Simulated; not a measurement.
# Y4Pd4Pb2, PBE: a self-consistent calculation at fixed positions

Program: an electronic-structure code (development build), plane waves with its own PAW datasets. The cell is a slab in vacuum. It was generated, and needn't be a real material.

## Input

Lengths are in Å, energies in eV and positions fractional. Keys for the starting density, mixing and convergence are left out.

```yaml
crystal:
  lattice:
    - [7.904308, 0.0, 0.0]
    - [0.303221, 8.525063, 0.0]
    - [0.0, 0.0, 15.397694]
  atoms:
    - { symbol: "Y", position: [0.176932, 0.634061, 0.046815] }
    - { symbol: "Y", position: [0.312856, 0.049337, 0.150701] }
    - { symbol: "Y", position: [0.808976, 0.152511, 0.177916] }
    - { symbol: "Y", position: [0.661815, 0.752618, 0.079664] }
    - { symbol: Pd, position: [0.365866, 0.713615, 0.192895] }
    - { symbol: Pd, position: [0.12247, 0.293646, 0.090669] }
    - { symbol: Pd, position: [0.621657, 0.091005, 0.043066] }
    - { symbol: Pd, position: [0.863118, 0.505805, 0.137876] }
    - { symbol: Pb, position: [0.996841, 0.995618, 0.011848] }
    - { symbol: Pb, position: [0.491514, 0.402627, 0.114396] }
kpoints:
  mp_grid: { grid: [3, 2, 1], shift: [0.0, 0.0, 0.0] }
magnetization:
  spin_polarized: false
scf:
  occupations: { method: fermi_dirac }
  lower_state_search: "off"
hamiltonian:
  pseudopotentials: { kind: paw }
  xc: pbe
basis:
  ecutwfc: 420
```

## Result

- Free energy: -67096.9914 eV per cell, -6709.6991 eV per atom (its zero depends on the PAW datasets)
- Energy extrapolated to zero smearing: -67096.8502 eV per cell
- Valence electrons: 144
- k-points at the start of the run: 4
- Spin: not polarised

Electrons near each atom are the smooth valence density's integral over a sphere (radii in Å: Y 1.40, Pd 1.40, Pb 1.40). The spheres may overlap, only waves up to 11 Å⁻¹ are summed, and the values aren't ionic charges.

| Atom | Electrons |
|---|---|
| Y 1 | 8.75 |
| Y 2 | 8.79 |
| Y 3 | 8.82 |
| Y 4 | 8.76 |
| Pd 5 | 17.17 |
| Pd 6 | 17.20 |
| Pd 7 | 17.22 |
| Pd 8 | 17.16 |
| Pb 9 | 12.02 |
| Pb 10 | 12.02 |

Long-wave Fourier components of the smooth valence density, as its integral over the cell times exp(-iG·r), in electrons:

| h k l | d, Å | Re | Im |
|---|---|---|---|
| 0 0 1 | 15.398 | 104 | -80.5 |
| 0 1 0 | 8.525 | -0.42 | -9.35 |
| 1 0 0 | 7.899 | -1.29 | -0.69 |
| 0 0 2 | 7.699 | 24.4 | -96.0 |
| 0 1 1 | 7.458 | 1.75 | -0.83 |
| 0 1 -1 | 7.458 | 6.77 | -22.3 |
| 1 0 1 | 7.028 | 0.22 | 9.76 |
| 1 0 -1 | 7.028 | 7.25 | -4.37 |
| 1 1 0 | 5.900 | 4.98 | -5.14 |
| 0 1 2 | 5.714 | 3.88 | 2.75 |
| 0 1 -2 | 5.714 | 26.4 | -25.5 |
| 1 -1 0 | 5.694 | -12.2 | 16.6 |
| 1 0 2 | 5.513 | 10.6 | 11.3 |
| 1 0 -2 | 5.513 | 11.1 | 3.00 |

This state isn't known to be the ground state.
